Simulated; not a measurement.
# RhSe2, a composed functional: a self-consistent calculation at fixed positions

Program: an electronic-structure code (development build), plane waves with its own PAW datasets. The cell is a known structure type with other elements put in, at an estimated volume. It was generated, and needn't be a real material.

## Input

Lengths are in Å, energies in eV and positions fractional. Keys for the starting density, mixing and convergence are left out.

```yaml
crystal:
  lattice:
    - [3.706917, 0.0, 0.0]
    - [-1.853458, 3.210284, 0.0]
    - [0.0, 0.0, 5.133089]
  atoms:
    - { symbol: Rh, position: [0.0, 0.0, 0.0] }
    - { symbol: Se, position: [0.3333, 0.6667, 0.25] }
    - { symbol: Se, position: [0.6667, 0.3333, 0.75] }
kpoints:
  mp_grid: { grid: [6, 6, 4], shift: [0.0, 0.0, 0.0] }
magnetization:
  spin_polarized: false
scf:
  occupations: { method: fermi_dirac, width: 0.0175 }
  lower_state_search: "off"
hamiltonian:
  pseudopotentials: { kind: paw }
  xc: { exchange: { b88: 0.4, rpbe: 0.6 }, correlation: lyp }
basis:
  ecutwfc: 420
```

## Result

- Free energy: -17366.3691 eV per cell, -5788.7897 eV per atom (its zero depends on the PAW datasets)
- Energy extrapolated to zero smearing: -17366.3666 eV per cell
- Valence electrons: 49
- k-points at the start of the run: 47
- Spin: not polarised

Electrons near each atom are the smooth valence density's integral over a sphere (radii in Å: Rh 1.40, Se 1.40). The spheres may overlap, only waves up to 11 Å⁻¹ are summed, and the values aren't ionic charges.

| Atom | Electrons |
|---|---|
| Rh 1 | 16.43 |
| Se 2 | 15.04 |
| Se 3 | 15.04 |

Long-wave Fourier components of the smooth valence density, as the integral over the cell of the density times exp(-iG·r), in electrons:

| h k l | d, Å | Re | Im |
|---|---|---|---|
| 0 0 1 | 5.133 | 14.3 | 0.00 |
| 0 1 1 | 2.722 | 27.4 | 0.00 |
| 0 1 -1 | 2.722 | -7.81 | 0.00 |
| 1 0 1 | 2.722 | -7.81 | 0.00 |
| 1 0 -1 | 2.722 | 27.4 | 0.00 |
| 1 -1 1 | 2.722 | 27.4 | 0.00 |
| 1 -1 -1 | 2.722 | -7.80 | 0.00 |
| 0 0 2 | 2.567 | -10.2 | 0.00 |
| 0 1 2 | 2.005 | 14.5 | 0.00 |
| 0 1 -2 | 2.005 | 14.5 | 0.00 |
| 1 0 2 | 2.005 | 14.5 | 0.00 |
| 1 0 -2 | 2.005 | 14.5 | 0.00 |
| 1 -1 2 | 2.005 | 14.5 | 0.00 |
| 1 -1 -2 | 2.005 | 14.5 | 0.00 |

This state isn't known to be the ground state.
